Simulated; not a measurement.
# Rh6P4Al, a composed functional +U: a self-consistent calculation at fixed positions

Program: an electronic-structure code (development build), plane waves with its own PAW datasets. The cell is a known structure type with other elements put in, at an estimated volume. It was generated, and needn't be a real material.

## Input

Lengths are in Å, energies in eV and positions fractional. Keys for the starting density, mixing and convergence are left out.

```yaml
crystal:
  lattice:
    - [3.476385, 6.021273, 0.0]
    - [-3.476385, 6.021273, 0.0]
    - [0.0, 0.0, 3.480836]
  atoms:
    - { symbol: Rh, position: [0.1925, 0.615, 0.5] }
    - { symbol: Rh, position: [0.615, 0.1925, 0.5] }
    - { symbol: Rh, position: [0.1925, 0.1925, 0.5] }
    - { symbol: Rh, position: [0.5344, 0.9312, 0.0] }
    - { symbol: Rh, position: [0.9312, 0.5344, 0.0] }
    - { symbol: Rh, position: [0.5344, 0.5344, 0.0] }
    - { symbol: P, position: [0.3333, 0.3334, 0.0] }
    - { symbol: Al, position: [0.0, 0.0, 0.0] }
    - { symbol: P, position: [0.814, 0.372, 0.5] }
    - { symbol: P, position: [0.372, 0.814, 0.5] }
    - { symbol: P, position: [0.814, 0.814, 0.5] }
kpoints:
  mp_grid: { grid: [3, 3, 5], shift: [0.0, 0.0, 0.0] }
magnetization:
  spin_polarized: false
scf:
  occupations: { method: fermi_dirac }
  lower_state_search: "off"
hamiltonian:
  pseudopotentials: { kind: paw }
  xc: { exchange: r2scan, correlation: pbe }
  hubbard:
    projectors: all-electron-ortho-atomic
    sites: [{ species: Rh, l: d, u_eff: 1.52 }]
basis:
  ecutwfc: 500
```

## Result

- Free energy: -42067.0354 eV per cell, -3824.2759 eV per atom (its zero depends on the PAW datasets)
- Energy extrapolated to zero smearing: -42066.9534 eV per cell
- Valence electrons: 125
- k-points at the start of the run: 12
- Spin: not polarised

Electrons near each atom are the smooth valence density's integral over a sphere (radii in Å: Rh 1.40, P 1.39, Al 1.40). The spheres may overlap, only waves up to 11 Å⁻¹ are summed, and the values aren't ionic charges.

| Atom | Electrons |
|---|---|
| Rh 1 | 16.79 |
| Rh 2 | 16.80 |
| Rh 3 | 16.80 |
| Rh 4 | 16.74 |
| Rh 5 | 16.74 |
| Rh 6 | 16.74 |
| P 7 | 5.41 |
| Al 8 | 1.82 |
| P 9 | 5.28 |
| P 10 | 5.28 |
| P 11 | 5.28 |

Eigenvalues of the Hubbard occupation matrices (for one spin):

- Rh 1 4d: 0.80 0.81 0.84 0.87 0.90
- Rh 2 4d: 0.80 0.81 0.84 0.87 0.90
- Rh 3 4d: 0.80 0.81 0.84 0.87 0.90
- Rh 4 4d: 0.72 0.84 0.84 0.85 0.96
- Rh 5 4d: 0.72 0.84 0.84 0.85 0.96
- Rh 6 4d: 0.72 0.84 0.84 0.85 0.96

Long-wave Fourier components of the smooth valence density, as its integral over the cell times exp(-iG·r), in electrons:

| h k l | d, Å | Re | Im |
|---|---|---|---|
| 0 1 0 | 6.021 | -16.0 | -4.42 |
| 1 1 0 | 6.021 | -16.0 | 4.42 |
| 1 0 0 | 6.021 | -16.0 | -4.42 |
| 0 0 1 | 3.481 | -3.82 | 0.00 |
| 1 2 0 | 3.476 | -15.3 | 0.00 |
| 1 -1 0 | 3.476 | -15.3 | 0.00 |
| 2 1 0 | 3.476 | -15.3 | 0.00 |
| 0 1 1 | 3.014 | -11.5 | 18.7 |
| 0 1 -1 | 3.014 | -11.5 | 18.7 |
| 1 0 1 | 3.014 | -11.5 | 18.7 |
| 1 0 -1 | 3.014 | -11.5 | 18.7 |
| 1 1 1 | 3.014 | -11.5 | -18.7 |
| 1 1 -1 | 3.014 | -11.5 | -18.7 |
| 0 2 0 | 3.011 | 8.74 | -20.1 |

This state isn't known to be the ground state.
